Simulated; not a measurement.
# Ag2S, r2SCAN0: a self-consistent calculation at fixed positions

Program: an electronic-structure code (development build), plane waves with its own PAW datasets. The cell is a known structure type with other elements put in, at an estimated volume. It was generated, and needn't be a real material.

## Input

Lengths are in Å, energies in eV and positions fractional. Keys for the starting density, mixing and convergence are left out.

```yaml
crystal:
  lattice:
    - [0.0, 3.475516, 3.475516]
    - [3.475516, 0.0, 3.475516]
    - [3.475516, 3.475516, 0.0]
  atoms:
    - { symbol: Ag, position: [0.25, 0.25, 0.25] }
    - { symbol: Ag, position: [0.75, 0.75, 0.75] }
    - { symbol: S, position: [0.0, 0.0, 0.0] }
kpoints:
  mp_grid: { grid: [3, 3, 3], shift: [0, 0, 0] }
magnetization:
  spin_polarized: false
scf:
  occupations: { method: fermi_dirac }
hamiltonian:
  pseudopotentials: { kind: paw }
  xc: r2scan0
basis:
  ecutwfc: 500
```

## Result

The hybrid ran on the mesh above. Its free energy and density were then corrected to a 5×5×5 mesh, by adding the change that an r2SCAN run showed between the two meshes.

- Free energy: -16111.6505 eV per cell, -5370.5502 eV per atom (its zero depends on the PAW datasets)
- Valence electrons: 44
- k-points at the start of the run: 4
- Spin: not polarised

Electrons near each atom are the smooth valence density's integral over a sphere (radii in Å: Ag 1.40, S 1.32). The spheres may overlap, only waves up to 11 Å⁻¹ are summed, and the values aren't ionic charges.

| Atom | Electrons |
|---|---|
| Ag 1 | 17.77 |
| Ag 2 | 17.77 |
| S 3 | 5.10 |

Long-wave Fourier components of the smooth valence density, as its integral over the cell times exp(-iG·r), in electrons:

| h k l | d, Å | Re | Im |
|---|---|---|---|
| 0 0 1 | 4.013 | 3.88 | 0.00 |
| 0 1 0 | 4.013 | 3.88 | 0.00 |
| 1 0 0 | 4.013 | 3.88 | 0.00 |
| 1 1 1 | 4.013 | 3.88 | 0.00 |
| 0 1 1 | 3.475 | -24.5 | 0.00 |
| 1 0 1 | 3.475 | -24.5 | 0.00 |
| 1 1 0 | 3.475 | -24.5 | 0.00 |
| 0 1 -1 | 2.458 | 23.2 | 0.00 |
| 1 0 -1 | 2.458 | 23.2 | 0.00 |
| 1 1 2 | 2.458 | 23.2 | 0.00 |
| 1 2 1 | 2.458 | 23.2 | 0.00 |
| 1 -1 0 | 2.458 | 23.2 | 0.00 |
| 2 1 1 | 2.458 | 23.2 | 0.00 |
| 1 2 2 | 2.096 | 0.88 | 0.00 |

This state isn't known to be the ground state.
